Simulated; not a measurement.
# Na2C4Ag2N4, r2SCAN: a self-consistent calculation at fixed positions

Program: an electronic-structure code (development build), plane waves with its own PAW datasets. The cell matches entry 2020359 of the Crystallography Open Database, at 0.976 times its volume per atom.

## Input

Lengths are in Å, energies in eV and positions fractional. Keys for the starting density, mixing and convergence are left out.

```yaml
crystal:
  lattice:
    - [0.0, 3.67984, 0.0]
    - [3.259287, -1.83992, 0.0]
    - [0.615446, 0.0, -17.193977]
  atoms:
    - { symbol: Na, position: [0.9611, 0.0, 0.25] }
    - { symbol: Na, position: [0.0389, 0.0, 0.75] }
    - { symbol: C, position: [0.8008, 0.3862, 0.8911] }
    - { symbol: C, position: [0.4146, 0.6138, 0.6089] }
    - { symbol: C, position: [0.1992, 0.6138, 0.1089] }
    - { symbol: C, position: [0.5854, 0.3862, 0.3911] }
    - { symbol: Ag, position: [0.5, 0.5, 0.5] }
    - { symbol: Ag, position: [0.0, 0.5, 0.0] }
    - { symbol: "N", position: [0.693, 0.3216, 0.8282] }
    - { symbol: "N", position: [0.3714, 0.6784, 0.6718] }
    - { symbol: "N", position: [0.307, 0.6784, 0.1718] }
    - { symbol: "N", position: [0.6286, 0.3216, 0.3282] }
kpoints:
  mp_grid: { grid: [6, 6, 1], shift: [0.0, 0.0, 0.5] }
magnetization:
  spin_polarized: false
scf:
  occupations: { method: fermi_dirac }
  lower_state_search: "off"
hamiltonian:
  pseudopotentials: { kind: paw }
  xc: r2scan
basis:
  ecutwfc: 500
```

## Result

- Free energy: -20731.0489 eV per cell, -1727.5874 eV per atom (its zero depends on the PAW datasets)
- Energy extrapolated to zero smearing: -20731.0489 eV per cell
- Valence electrons: 92
- k-points at the start of the run: 13
- Spin: not polarised

Electrons near each atom are the smooth valence density's integral over a sphere (radii in Å: Na 1.40, C 1.06, Ag 1.40, N 1.02). The spheres may overlap, only waves up to 11 Å⁻¹ are summed, and the values aren't ionic charges.

| Atom | Electrons |
|---|---|
| Na 1 | 8.26 |
| Na 2 | 8.26 |
| C 3 | 4.72 |
| C 4 | 4.72 |
| C 5 | 4.72 |
| C 6 | 4.72 |
| Ag 7 | 18.33 |
| Ag 8 | 18.33 |
| N 9 | 5.39 |
| N 10 | 5.39 |
| N 11 | 5.39 |
| N 12 | 5.39 |

Long-wave Fourier components of the smooth valence density, as the integral over the cell of the density times exp(-iG·r), in electrons:

| h k l | d, Å | Re | Im |
|---|---|---|---|
| 0 0 2 | 8.597 | 11.2 | 0.00 |
| 0 0 4 | 4.298 | 28.3 | 0.00 |
| 0 1 0 | 3.257 | -26.7 | 0.00 |
| 1 0 0 | 3.204 | 3.10 | 0.00 |
| 1 -1 0 | 3.204 | 3.10 | 0.00 |
| 1 0 1 | 3.160 | 32.3 | 0.00 |
| 1 -1 -1 | 3.160 | -32.3 | 0.00 |
| 1 0 -1 | 3.140 | 30.9 | 0.00 |
| 1 -1 1 | 3.140 | -30.9 | 0.00 |
| 0 1 2 | 3.083 | -20.9 | 0.00 |
| 1 0 2 | 3.020 | -25.4 | 0.00 |
| 1 -1 -2 | 3.020 | -25.4 | 0.00 |
| 0 1 -2 | 3.010 | -52.8 | 0.00 |
| 1 0 -2 | 2.985 | 6.35 | 0.00 |

This state isn't known to be the ground state.
